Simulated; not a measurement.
# TiS2Li, PBE with spin-orbit coupling: a self-consistent calculation at fixed positions

Program: an electronic-structure code (development build), plane waves with its own PAW datasets. The cell is strained, with displaced atoms. It was generated, and needn't be a real material.

## Input

Lengths are in Å, energies in eV and positions fractional. Keys for the starting density, mixing and convergence are left out.

```yaml
crystal:
  lattice:
    - [3.42334, 0.015149, -0.010057]
    - [-1.69855, 3.013889, 0.030351]
    - [-0.016818, 0.048896, 5.73403]
  atoms:
    - { symbol: Ti, position: [0.932431, 0.969419, 0.979503], spin: 1, spin_axis: [-0.14905, 0.7879, -0.59749] }
    - { symbol: S, position: [0.362168, 0.693462, 0.302554] }
    - { symbol: S, position: [0.698381, 0.338635, 0.73044] }
    - { symbol: Li, position: [0.00272, 0.988693, 0.490161] }
kpoints:
  mp_grid: { grid: [6, 6, 3], shift: [0.5, 0.0, 0.0] }
magnetization:
  noncollinear: true
  spin_orbit: true
scf:
  occupations: { method: cold, width: 0.0331 }
hamiltonian:
  pseudopotentials: { kind: paw_fr }
  xc: pbe
basis:
  ecutwfc: 420
```

## Result

- Free energy: -4513.0797 eV per cell, -1128.2699 eV per atom (its zero depends on the PAW datasets)
- Energy extrapolated to zero smearing: -4513.0798 eV per cell
- Valence electrons: 27
- k-points at the start of the run: 108
- Spin: spinor wavefunctions
- Total spin moment of the cell: about (0.1, 0.1, -0.1) μB

Electrons near each atom are the smooth valence density's integral over a sphere (radii in Å: Ti 1.40, S 1.32, Li 1.40). The spheres may overlap, only waves up to 11 Å⁻¹ are summed, and the values aren't ionic charges. The spin moments are the program's own, under a smooth weight round each atom that overlaps its neighbours', so an atom can show some of a neighbour's spin and they needn't add up to the total.

| Atom | Electrons | Spin moment (x, y, z), μB |
|---|---|---|
| Ti 1 | 10.91 | 0.06, 0.11, -0.09 |
| S 2 | 5.40 | 0.00, 0.00, 0.00 |
| S 3 | 5.52 | 0.00, 0.01, 0.00 |
| Li 4 | 3.61 | 0.00, 0.00, 0.00 |

Long-wave Fourier components of the smooth valence density, as its integral over the cell times exp(-iG·r), in electrons:

| h k l | d, Å | Re | Im |
|---|---|---|---|
| 0 0 1 | 5.733 | 5.38 | 1.33 |
| 0 1 0 | 3.021 | 6.73 | 1.79 |
| 1 0 0 | 2.990 | 5.93 | 3.47 |
| 1 -1 0 | 2.967 | 5.94 | 1.78 |
| 0 0 2 | 2.867 | 4.17 | 3.01 |
| 0 1 1 | 2.692 | 8.61 | 1.01 |
| 1 0 1 | 2.654 | 0.84 | 4.33 |
| 0 1 -1 | 2.654 | 1.50 | 0.39 |
| 1 -1 -1 | 2.650 | 1.93 | 0.92 |
| 1 0 -1 | 2.647 | 8.42 | 1.70 |
| 1 -1 1 | 2.621 | 7.93 | 1.62 |
| 0 1 2 | 2.097 | 6.15 | 2.54 |
| 1 -1 -2 | 2.076 | 8.15 | -0.22 |
| 1 0 2 | 2.072 | 6.79 | 2.74 |

This state isn't known to be the ground state.
